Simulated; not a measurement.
# YIr2B2, PBE0: a self-consistent calculation at fixed positions

Program: an electronic-structure code (development build), plane waves with its own PAW datasets. The cell is a known structure type with other elements put in, then strained and with its atoms displaced. It was generated, and needn't be a real material.

## Input

Lengths are in Å, energies in eV and positions fractional. Keys for the starting density, mixing and convergence are left out.

```yaml
crystal:
  lattice:
    - [-0.000995, 3.93721, 0.00204]
    - [3.893834, -0.000995, -0.00267]
    - [1.949483, 1.965766, -4.534202]
  atoms:
    - { symbol: "Y", position: [0.916779, 0.963116, 0.983416] }
    - { symbol: Ir, position: [0.750505, 0.320088, 0.44464] }
    - { symbol: Ir, position: [0.205022, 0.659276, 0.565092] }
    - { symbol: B, position: [0.33711, 0.313932, 0.249103] }
    - { symbol: B, position: [0.645696, 0.671953, 0.714268] }
kpoints:
  mp_grid: { grid: [3, 3, 3], shift: [0, 0, 0] }
magnetization:
  spin_polarized: false
scf:
  occupations: { method: fermi_dirac }
hamiltonian:
  pseudopotentials: { kind: paw }
  xc: pbe0
basis:
  ecutwfc: 420
```

## Result

The hybrid ran on the mesh above. Its free energy and density were then corrected to a 5×5×4 mesh, by adding the change that a PBE run showed between the two meshes.

- Free energy: -28032.6436 eV per cell, -5606.5287 eV per atom (its zero depends on the PAW datasets)
- Valence electrons: 51
- k-points at the start of the run: 14
- Spin: not polarised

Electrons near each atom are the smooth valence density's integral over a sphere (radii in Å: Y 1.40, Ir 1.40, B 1.15). The spheres may overlap, only waves up to 11 Å⁻¹ are summed, and the values aren't ionic charges.

| Atom | Electrons |
|---|---|
| Y 1 | 9.08 |
| Ir 2 | 16.44 |
| Ir 3 | 16.49 |
| B 4 | 2.72 |
| B 5 | 3.00 |

Long-wave Fourier components of the smooth valence density, as its integral over the cell times exp(-iG·r), in electrons:

| h k l | d, Å | Re | Im |
|---|---|---|---|
| 0 0 1 | 4.534 | -17.6 | 1.53 |
| 1 0 0 | 3.613 | 6.97 | 3.60 |
| 1 0 1 | 3.610 | 8.06 | 3.93 |
| 0 1 1 | 3.580 | 5.95 | 1.72 |
| 0 1 0 | 3.576 | -6.64 | 0.68 |
| 1 -1 0 | 2.769 | -10.2 | 0.09 |
| 1 1 1 | 2.768 | -12.2 | 1.02 |
| 1 0 -1 | 2.399 | -2.52 | 0.20 |
| 1 0 2 | 2.396 | -4.71 | 2.19 |
| 0 1 2 | 2.389 | 8.18 | 1.89 |
| 0 1 -1 | 2.386 | 16.9 | 1.47 |
| 1 -1 -1 | 2.365 | 18.7 | 2.26 |
| 1 1 2 | 2.363 | 17.3 | 5.40 |
| 1 1 0 | 2.362 | 13.6 | 4.93 |

This state isn't known to be the ground state.
